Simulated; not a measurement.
# O10Mo2V2, PBE +U: a self-consistent calculation at fixed positions

Program: an electronic-structure code (development build), plane waves with its own PAW datasets. The cell matches entry 1535988 of the Crystallography Open Database, at 0.968 times its volume per atom.

## Input

Lengths are in Å, energies in eV and positions fractional. Keys for the starting density, mixing and convergence are left out.

```yaml
crystal:
  lattice:
    - [6.53583263, 0.0, 0.0]
    - [0.0, 6.53583263, 0.0]
    - [0.0, 0.0, 4.21815307]
  atoms:
    - { symbol: O, position: [0.25, 0.25, 0.2327] }
    - { symbol: O, position: [0.75, 0.75, 0.7673] }
    - { symbol: O, position: [0.7034, 0.4623, 0.2597] }
    - { symbol: O, position: [0.0377, 0.7034, 0.2597] }
    - { symbol: O, position: [0.7966, 0.0377, 0.2597] }
    - { symbol: O, position: [0.4623, 0.7966, 0.2597] }
    - { symbol: O, position: [0.2966, 0.5377, 0.7403] }
    - { symbol: O, position: [0.9623, 0.2966, 0.7403] }
    - { symbol: O, position: [0.2034, 0.9623, 0.7403] }
    - { symbol: O, position: [0.5377, 0.2034, 0.7403] }
    - { symbol: Mo, position: [0.25, 0.75, 0.5], spin: 2.0 }
    - { symbol: Mo, position: [0.75, 0.25, 0.5], spin: -2.0 }
    - { symbol: V, position: [0.25, 0.25, 0.8395], spin: 2.0 }
    - { symbol: V, position: [0.75, 0.75, 0.1605], spin: -2.0 }
kpoints:
  mp_grid: { grid: [3, 3, 4], shift: [0.5, 0.5, 0.5] }
magnetization:
  spin_polarized: true
scf:
  occupations: { method: fermi_dirac }
hamiltonian:
  pseudopotentials: { kind: paw }
  xc: pbe
  hubbard:
    projectors: all-electron-ortho-atomic
    sites: [{ species: V, l: d, u_eff: 6.8 }]
basis:
  ecutwfc: 420
```

## Result

- Free energy: -21404.5768 eV per cell, -1528.8983 eV per atom (its zero depends on the PAW datasets)
- Energy extrapolated to zero smearing: -21404.5768 eV per cell
- Valence electrons: 114
- k-points at the start of the run: 10
- Spin: collinear
- Total spin moment of the cell: about 0.0 μB

Electrons near each atom are the smooth valence density's integral over a sphere (radii in Å: O 0.95, Mo 1.40, V 1.40). The spheres may overlap, only waves up to 11 Å⁻¹ are summed, and the values aren't ionic charges. The spin moments are the program's own, from other spheres that don't overlap.

| Atom | Electrons | Spin moment, μB |
|---|---|---|
| O 1 | 5.69 | -0.18 |
| O 2 | 5.69 | 0.18 |
| O 3 | 5.82 | 0.02 |
| O 4 | 5.82 | 0.02 |
| O 5 | 5.82 | 0.02 |
| O 6 | 5.82 | 0.02 |
| O 7 | 5.82 | -0.02 |
| O 8 | 5.82 | -0.02 |
| O 9 | 5.82 | -0.02 |
| O 10 | 5.82 | -0.02 |
| Mo 11 | 14.65 | 0.00 |
| Mo 12 | 14.65 | 0.00 |
| V 13 | 13.42 | 0.81 |
| V 14 | 13.42 | -0.81 |

Long-wave Fourier components of the smooth valence density, as its integral over the cell times exp(-iG·r), in electrons:

| h k l | d, Å | Re | Im |
|---|---|---|---|
| 1 1 0 | 4.622 | -0.92 | 0.00 |
| 1 -1 0 | 4.622 | 0.92 | 0.00 |
| 0 0 1 | 4.218 | -10.3 | 0.00 |
| 0 1 1 | 3.544 | 19.5 | 0.00 |
| 0 1 -1 | 3.544 | -19.5 | 0.00 |
| 1 0 1 | 3.544 | 19.5 | 0.00 |
| 1 0 -1 | 3.544 | -19.5 | 0.00 |
| 0 2 0 | 3.268 | -41.6 | 0.00 |
| 2 0 0 | 3.268 | -41.6 | 0.00 |
| 1 1 1 | 3.116 | -26.0 | 0.00 |
| 1 1 -1 | 3.116 | -26.0 | 0.00 |
| 1 -1 1 | 3.116 | 26.0 | 0.00 |
| 1 -1 -1 | 3.116 | 26.0 | 0.00 |
| 0 2 1 | 2.583 | 3.93 | 0.00 |

This state isn't known to be the ground state.
